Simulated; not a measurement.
# CoTi, HSE06: a self-consistent calculation at fixed positions

Program: an electronic-structure code (development build), plane waves with its own PAW datasets. The cell is a known structure type with other elements put in, at an estimated volume. It was generated, and needn't be a real material.

## Input

Lengths are in Å, energies in eV and positions fractional. Keys for the starting density, mixing and convergence are left out.

```yaml
crystal:
  lattice:
    - [2.971585, 0.0, 0.0]
    - [0.0, 2.971585, 0.0]
    - [0.0, 0.0, 2.971585]
  atoms:
    - { symbol: Co, position: [0.0, 0.0, 0.0] }
    - { symbol: Ti, position: [0.5, 0.5, 0.5] }
kpoints:
  mp_grid: { grid: [4, 4, 4], shift: [0, 0, 0] }
magnetization:
  spin_polarized: false
scf:
  occupations: { method: cold, width: 0.0496 }
hamiltonian:
  pseudopotentials: { kind: paw }
  xc: hse06
basis:
  ecutwfc: 420
```

## Result

The hybrid ran on the mesh above. Its free energy and density were then corrected to a 6×6×6 mesh, by adding the change that a PBE run showed between the two meshes.

- Free energy: -7623.1289 eV per cell, -3811.5644 eV per atom (its zero depends on the PAW datasets)
- Valence electrons: 29
- k-points at the start of the run: 10
- Spin: not polarised

Electrons near each atom are the smooth valence density's integral over a sphere (radii in Å: Co 1.39, Ti 1.40). The spheres may overlap, only waves up to 11 Å⁻¹ are summed, and the values aren't ionic charges.

| Atom | Electrons |
|---|---|
| Co 1 | 17.08 |
| Ti 2 | 11.11 |

Long-wave Fourier components of the smooth valence density, as its integral over the cell times exp(-iG·r), in electrons:

| h k l | d, Å | Re | Im |
|---|---|---|---|
| 0 0 1 | 2.972 | 5.47 | 0.00 |
| 0 1 0 | 2.972 | 5.47 | 0.00 |
| 1 0 0 | 2.972 | 5.47 | 0.00 |
| 0 1 1 | 2.101 | 15.0 | 0.00 |
| 0 1 -1 | 2.101 | 15.0 | 0.00 |
| 1 0 1 | 2.101 | 15.0 | 0.00 |
| 1 0 -1 | 2.101 | 15.0 | 0.00 |
| 1 1 0 | 2.101 | 15.0 | 0.00 |
| 1 -1 0 | 2.101 | 15.0 | 0.00 |
| 1 1 1 | 1.716 | 4.38 | 0.00 |
| 1 1 -1 | 1.716 | 4.38 | 0.00 |
| 1 -1 1 | 1.716 | 4.38 | 0.00 |
| 1 -1 -1 | 1.716 | 4.38 | 0.00 |
| 0 0 2 | 1.486 | 9.90 | 0.00 |

A later search on this cell and these settings reached a state 53 meV per atom lower, so the state above isn't the ground state.
